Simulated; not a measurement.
# CuP4As, a composed functional: a self-consistent calculation at fixed positions

Program: an electronic-structure code (development build), plane waves with its own PAW datasets. The cell is a crystal's, with a point defect. It was generated, and needn't be a real material.

## Input

Lengths are in Å, energies in eV and positions fractional. Keys for the starting density, mixing and convergence are left out.

```yaml
crystal:
  lattice:
    - [-3.407937, 3.317216, 3.357843]
    - [3.211797, -3.331638, 3.176126]
    - [3.601924, 3.525625, -3.372266]
  atoms:
    - { symbol: Cu, position: [0.003691, 0.021854, 0.00927] }
    - { symbol: P, position: [0.357275, 0.351196, 0.346402] }
    - { symbol: P, position: [0.64008, 0.989096, 0.9977] }
    - { symbol: P, position: [0.016786, 0.000204, 0.658954] }
    - { symbol: P, position: [0.998665, 0.657273, 0.006144] }
    - { symbol: As, position: [0.442027, 0.506332, 0.985834] }
kpoints:
  mp_grid: { grid: [2, 2, 2], shift: [0, 0, 0] }
magnetization:
  spin_polarized: false
scf:
  occupations: { method: fermi_dirac }
hamiltonian:
  pseudopotentials: { kind: paw }
  xc: { preset: r2scan0, exx: 0.385 }
total_charge: -1
basis:
  ecutwfc: 500
```

## Result

The hybrid ran on the mesh above. Its free energy and density were then corrected to a 4×4×4 mesh, by adding the change that an r2SCAN run showed between the two meshes.

- Free energy: -14511.9673 eV per cell, -2418.6612 eV per atom (its zero depends on the PAW datasets)
- Valence electrons: 55
- k-points at the start of the run: 8
- Spin: not polarised

Electrons near each atom are the smooth valence density's integral over a sphere (radii in Å: Cu 1.40, P 1.39, As 1.40). The spheres may overlap, only waves up to 11 Å⁻¹ are summed, and the values aren't ionic charges.

| Atom | Electrons |
|---|---|
| Cu 1 | 20.00 |
| P 2 | 4.45 |
| P 3 | 4.44 |
| P 4 | 4.32 |
| P 5 | 4.35 |
| As 6 | 13.81 |

Long-wave Fourier components of the smooth valence density, as its integral over the cell times exp(-iG·r), in electrons:

| h k l | d, Å | Re | Im |
|---|---|---|---|
| 0 0 1 | 4.962 | 32.5 | 0.10 |
| 1 0 -1 | 4.851 | 7.37 | -2.88 |
| 0 1 -1 | 4.724 | 7.41 | 0.26 |
| 1 0 0 | 4.715 | 7.66 | -5.14 |
| 1 -1 0 | 4.688 | 30.8 | 6.22 |
| 0 1 0 | 4.575 | 7.08 | -1.47 |
| 1 -1 1 | 3.417 | 20.1 | 6.13 |
| 1 -1 -1 | 3.398 | 20.6 | 5.99 |
| 1 1 -1 | 3.263 | 19.9 | 0.88 |
| 1 0 -2 | 2.872 | 4.07 | 3.48 |
| 0 1 -2 | 2.850 | 4.04 | 5.55 |
| 1 0 1 | 2.788 | 4.97 | -1.80 |
| 1 1 -2 | 2.783 | 22.7 | 4.19 |
| 2 -1 -1 | 2.761 | 5.92 | -7.37 |

This state isn't known to be the ground state.
